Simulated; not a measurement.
# Bi2Y6Fe, PBE with spin-orbit coupling: a self-consistent calculation at fixed positions

Program: an electronic-structure code (development build), plane waves with its own PAW datasets. The cell is a known structure type with other elements put in, then strained and with its atoms displaced. It was generated, and needn't be a real material.

## Input

Lengths are in Å, energies in eV and positions fractional. Keys for the starting density, mixing and convergence are left out.

```yaml
crystal:
  lattice:
    - [3.943951, 6.799219, -0.058414]
    - [-4.122308, 6.902193, -0.042832]
    - [-0.007903, -0.029647, 4.022828]
  atoms:
    - { symbol: Bi, position: [0.676665, 0.65905, 0.486543] }
    - { symbol: Bi, position: [0.316835, 0.335989, 0.494147] }
    - { symbol: "Y", position: [0.762953, 0.232645, 0.51854] }
    - { symbol: "Y", position: [0.237223, 0.016192, 0.467805] }
    - { symbol: "Y", position: [0.002386, 0.755185, 0.533545] }
    - { symbol: "Y", position: [0.384476, 0.610359, 0.005868] }
    - { symbol: "Y", position: [0.603123, 0.999072, 0.989752] }
    - { symbol: "Y", position: [0.004272, 0.389412, 0.969806] }
    - { symbol: Fe, position: [0.997798, 0.009333, 0.989652] }
kpoints:
  mp_grid: { grid: [3, 3, 5], shift: [0.5, 0.0, 0.0] }
magnetization:
  noncollinear: true
  spin_orbit: true
scf:
  occupations: { method: fermi_dirac }
hamiltonian:
  pseudopotentials: { kind: paw_fr }
  xc: pbe
basis:
  ecutwfc: 420
```

## Result

- Free energy: -52456.6887 eV per cell, -5828.5210 eV per atom (its zero depends on the PAW datasets)
- Energy extrapolated to zero smearing: -52456.5274 eV per cell
- Valence electrons: 112
- k-points at the start of the run: 23
- Spin: spinor wavefunctions, with every site's spin moment under 0.01 μB

Electrons near each atom are the smooth valence density's integral over a sphere (radii in Å: Bi 1.40, Y 1.40, Fe 1.40). The spheres may overlap, only waves up to 11 Å⁻¹ are summed, and the values aren't ionic charges.

| Atom | Electrons |
|---|---|
| Bi 1 | 13.18 |
| Bi 2 | 13.23 |
| Y 3 | 9.07 |
| Y 4 | 9.08 |
| Y 5 | 9.05 |
| Y 6 | 8.92 |
| Y 7 | 8.94 |
| Y 8 | 9.01 |
| Fe 9 | 15.74 |

Long-wave Fourier components of the smooth valence density, as its integral over the cell times exp(-iG·r), in electrons:

| h k l | d, Å | Re | Im |
|---|---|---|---|
| 0 1 0 | 7.029 | 6.78 | -1.97 |
| 1 0 0 | 6.872 | 9.65 | -0.97 |
| 1 1 0 | 6.848 | 4.89 | -0.84 |
| 1 -1 0 | 4.032 | 18.5 | 4.28 |
| 0 0 1 | 4.022 | -7.15 | 2.00 |
| 1 2 0 | 4.018 | 17.2 | 1.63 |
| 2 1 0 | 3.930 | 18.5 | -1.33 |
| 0 2 0 | 3.514 | 6.39 | -3.86 |
| 0 1 -1 | 3.497 | 11.4 | 0.20 |
| 1 1 -1 | 3.491 | 15.0 | -1.00 |
| 1 0 -1 | 3.488 | 11.7 | -3.75 |
| 0 1 1 | 3.485 | 12.6 | 0.21 |
| 1 0 1 | 3.455 | 7.95 | 3.36 |
| 1 1 1 | 3.446 | 10.2 | 0.51 |

This state isn't known to be the ground state.
